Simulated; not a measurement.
# Br4Be2, r2SCAN: a self-consistent calculation at fixed positions

Program: an electronic-structure code (development build), plane waves with its own PAW datasets. The cell is disordered. It was generated, and needn't be a real material.

## Input

Lengths are in Å, energies in eV and positions fractional. Keys for the starting density, mixing and convergence are left out.

```yaml
crystal:
  lattice:
    - [5.135494, 0.752365, 1.342142]
    - [-0.119583, 6.144003, -0.126159]
    - [-0.905835, 0.62505, 5.306607]
  atoms:
    - { symbol: Br, position: [0.286625, 0.656012, 0.862534] }
    - { symbol: Br, position: [0.828188, 0.391725, 0.896704] }
    - { symbol: Br, position: [0.740589, 0.912326, 0.89641] }
    - { symbol: Br, position: [0.115857, 0.202218, 0.388307] }
    - { symbol: Be, position: [0.981787, 0.73361, 0.372635] }
    - { symbol: Be, position: [0.571705, 0.452281, 0.413782] }
kpoints:
  mp_grid: { grid: [4, 3, 4], shift: [0.5, 0.5, 0.0] }
magnetization:
  spin_polarized: false
scf:
  occupations: { method: fermi_dirac }
  lower_state_search: "off"
hamiltonian:
  pseudopotentials: { kind: paw }
  xc: r2scan
basis:
  ecutwfc: 500
```

## Result

- Free energy: -11353.4546 eV per cell, -1892.2424 eV per atom (its zero depends on the PAW datasets)
- Energy extrapolated to zero smearing: -11353.3653 eV per cell
- Valence electrons: 32
- k-points at the start of the run: 24
- Spin: not polarised

Electrons near each atom are the smooth valence density's integral over a sphere (radii in Å: Br 1.40, Be 1.31). The spheres may overlap, only waves up to 11 Å⁻¹ are summed, and the values aren't ionic charges.

| Atom | Electrons |
|---|---|
| Br 1 | 5.94 |
| Br 2 | 5.90 |
| Br 3 | 5.90 |
| Br 4 | 5.96 |
| Be 5 | 0.83 |
| Be 6 | 0.83 |

Long-wave Fourier components of the smooth valence density, as its integral over the cell times exp(-iG·r), in electrons:

| h k l | d, Å | Re | Im |
|---|---|---|---|
| 0 1 0 | 6.081 | -2.28 | -0.48 |
| 0 0 1 | 5.371 | 6.28 | 5.78 |
| 1 0 0 | 5.303 | 5.03 | 1.77 |
| 1 1 0 | 4.228 | 0.97 | -2.83 |
| 0 1 1 | 4.213 | -6.58 | 2.82 |
| 1 0 1 | 3.957 | -4.84 | 3.50 |
| 0 1 -1 | 3.861 | 2.94 | 6.44 |
| 1 -1 0 | 3.799 | -0.52 | 5.95 |
| 1 0 -1 | 3.613 | 1.33 | 6.55 |
| 1 1 1 | 3.561 | -0.56 | 5.57 |
| 1 1 -1 | 3.126 | 3.94 | 0.13 |
| 1 -1 1 | 3.117 | -6.51 | -2.41 |
| 1 -1 -1 | 3.087 | -2.67 | 5.86 |
| 0 2 0 | 3.041 | -1.48 | 1.16 |

This state isn't known to be the ground state.
